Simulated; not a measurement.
# Sc2Al2O2C2Ge, r2SCAN: a self-consistent calculation at fixed positions

Program: an electronic-structure code (development build), plane waves with its own PAW datasets. The cell is a crystal's, with a point defect. It was generated, and needn't be a real material.

## Input

Lengths are in Å, energies in eV and positions fractional. Keys for the starting density, mixing and convergence are left out.

```yaml
crystal:
  lattice:
    - [1.813415, 3.069718, 0.00546]
    - [-1.642414, 2.97099, 0.04338]
    - [-0.173772, -1.926736, 10.818136]
  atoms:
    - { symbol: Sc, position: [0.00686, 0.991143, 0.00197] }
    - { symbol: Sc, position: [0.488846, 0.485064, 0.498645] }
    - { symbol: Al, position: [0.725369, 0.754591, 0.214557] }
    - { symbol: Al, position: [0.25319, 0.274008, 0.785502] }
    - { symbol: O, position: [0.212683, 0.194001, 0.58909] }
    - { symbol: O, position: [0.806493, 0.800654, 0.405807] }
    - { symbol: C, position: [0.627267, 0.601817, 0.85624] }
    - { symbol: C, position: [0.383767, 0.382077, 0.146514] }
    - { symbol: Ge, position: [0.087794, 0.174284, 0.280115] }
kpoints:
  mp_grid: { grid: [6, 6, 2], shift: [0.0, 0.5, 0.5] }
magnetization:
  spin_polarized: false
scf:
  occupations: { method: fermi_dirac }
  lower_state_search: "off"
hamiltonian:
  pseudopotentials: { kind: paw }
  xc: r2scan
basis:
  ecutwfc: 500
```

## Result

- Free energy: -11304.1343 eV per cell, -1256.0149 eV per atom (its zero depends on the PAW datasets)
- Energy extrapolated to zero smearing: -11304.0849 eV per cell
- Valence electrons: 62
- k-points at the start of the run: 36
- Spin: not polarised

Electrons near each atom are the smooth valence density's integral over a sphere (radii in Å: Sc 1.40, Al 1.40, O 0.95, C 1.06, Ge 1.40). The spheres may overlap, only waves up to 11 Å⁻¹ are summed, and the values aren't ionic charges.

| Atom | Electrons |
|---|---|
| Sc 1 | 9.54 |
| Sc 2 | 9.63 |
| Al 3 | 3.80 |
| Al 4 | 2.25 |
| O 5 | 5.70 |
| O 6 | 5.76 |
| C 7 | 3.71 |
| C 8 | 3.76 |
| Ge 9 | 13.78 |

Long-wave Fourier components of the smooth valence density, as its integral over the cell times exp(-iG·r), in electrons:

| h k l | d, Å | Re | Im |
|---|---|---|---|
| 0 0 1 | 10.831 | -6.43 | -13.7 |
| 0 0 2 | 5.416 | 5.94 | 4.68 |
| 0 0 3 | 3.610 | 0.78 | 8.99 |
| 1 0 0 | 3.055 | 7.36 | -5.78 |
| 1 0 -1 | 3.025 | 8.69 | 9.96 |
| 1 1 -1 | 2.999 | 9.48 | -0.13 |
| 1 1 0 | 2.975 | 3.97 | -8.39 |
| 0 1 0 | 2.920 | 3.67 | -8.72 |
| 0 1 -1 | 2.865 | 11.9 | 6.87 |
| 1 0 1 | 2.863 | 4.21 | -6.68 |
| 1 1 -2 | 2.812 | 6.93 | 9.77 |
| 1 0 -2 | 2.790 | 2.96 | 0.25 |
| 0 1 1 | 2.776 | 1.10 | -1.93 |
| 1 1 1 | 2.754 | 3.18 | 1.28 |

This state isn't known to be the ground state.
